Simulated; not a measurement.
# Mg2S2Sr, PBE: a self-consistent calculation at fixed positions

Program: an electronic-structure code (development build), plane waves with its own PAW datasets. The cell is disordered. It was generated, and needn't be a real material.

## Input

Lengths are in Å, energies in eV and positions fractional. Keys for the starting density, mixing and convergence are left out.

```yaml
crystal:
  lattice:
    - [6.056564, 0.525138, 0.545644]
    - [0.659799, 5.668385, -0.243856]
    - [0.440979, 0.783071, 4.339052]
  atoms:
    - { symbol: Mg, position: [0.050189, 0.272974, 0.880247] }
    - { symbol: Mg, position: [0.570946, 0.23163, 0.270417] }
    - { symbol: S, position: [0.988415, 0.623611, 0.354259] }
    - { symbol: S, position: [0.830598, 0.854338, 0.862275] }
    - { symbol: Sr, position: [0.379546, 0.724438, 0.69332] }
kpoints:
  mp_grid: { grid: [3, 3, 4], shift: [0.5, 0.5, 0.5] }
magnetization:
  spin_polarized: false
scf:
  occupations: { method: fermi_dirac }
  lower_state_search: "off"
hamiltonian:
  pseudopotentials: { kind: paw }
  xc: pbe
basis:
  ecutwfc: 420
```

## Result

- Free energy: -9197.1665 eV per cell, -1839.4333 eV per atom (its zero depends on the PAW datasets)
- Energy extrapolated to zero smearing: -9197.1224 eV per cell
- Valence electrons: 42
- k-points at the start of the run: 18
- Spin: not polarised

Electrons near each atom are the smooth valence density's integral over a sphere (radii in Å: Mg 1.40, S 1.32, Sr 1.40). The spheres may overlap, only waves up to 11 Å⁻¹ are summed, and the values aren't ionic charges.

| Atom | Electrons |
|---|---|
| Mg 1 | 8.69 |
| Mg 2 | 8.72 |
| S 3 | 5.10 |
| S 4 | 5.10 |
| Sr 5 | 7.97 |

Long-wave Fourier components of the smooth valence density, as its integral over the cell times exp(-iG·r), in electrons:

| h k l | d, Å | Re | Im |
|---|---|---|---|
| 1 0 0 | 5.889 | 2.12 | 0.41 |
| 0 1 0 | 5.567 | -1.97 | -2.75 |
| 1 1 0 | 4.446 | -0.69 | 3.11 |
| 0 0 1 | 4.314 | 2.75 | 3.43 |
| 1 0 1 | 3.820 | 13.1 | 7.56 |
| 1 -1 0 | 3.737 | -4.82 | 3.69 |
| 0 1 1 | 3.607 | -5.35 | -4.91 |
| 1 1 1 | 3.511 | 10.5 | -3.71 |
| 0 1 -1 | 3.242 | 8.94 | -6.63 |
| 1 0 -1 | 3.217 | 0.15 | -5.80 |
| 2 0 0 | 2.945 | 11.3 | -2.71 |
| 1 -1 1 | 2.881 | -10.9 | 11.0 |
| 2 1 0 | 2.811 | -17.7 | -8.65 |
| 1 1 -1 | 2.800 | -15.8 | -3.46 |

This state isn't known to be the ground state.
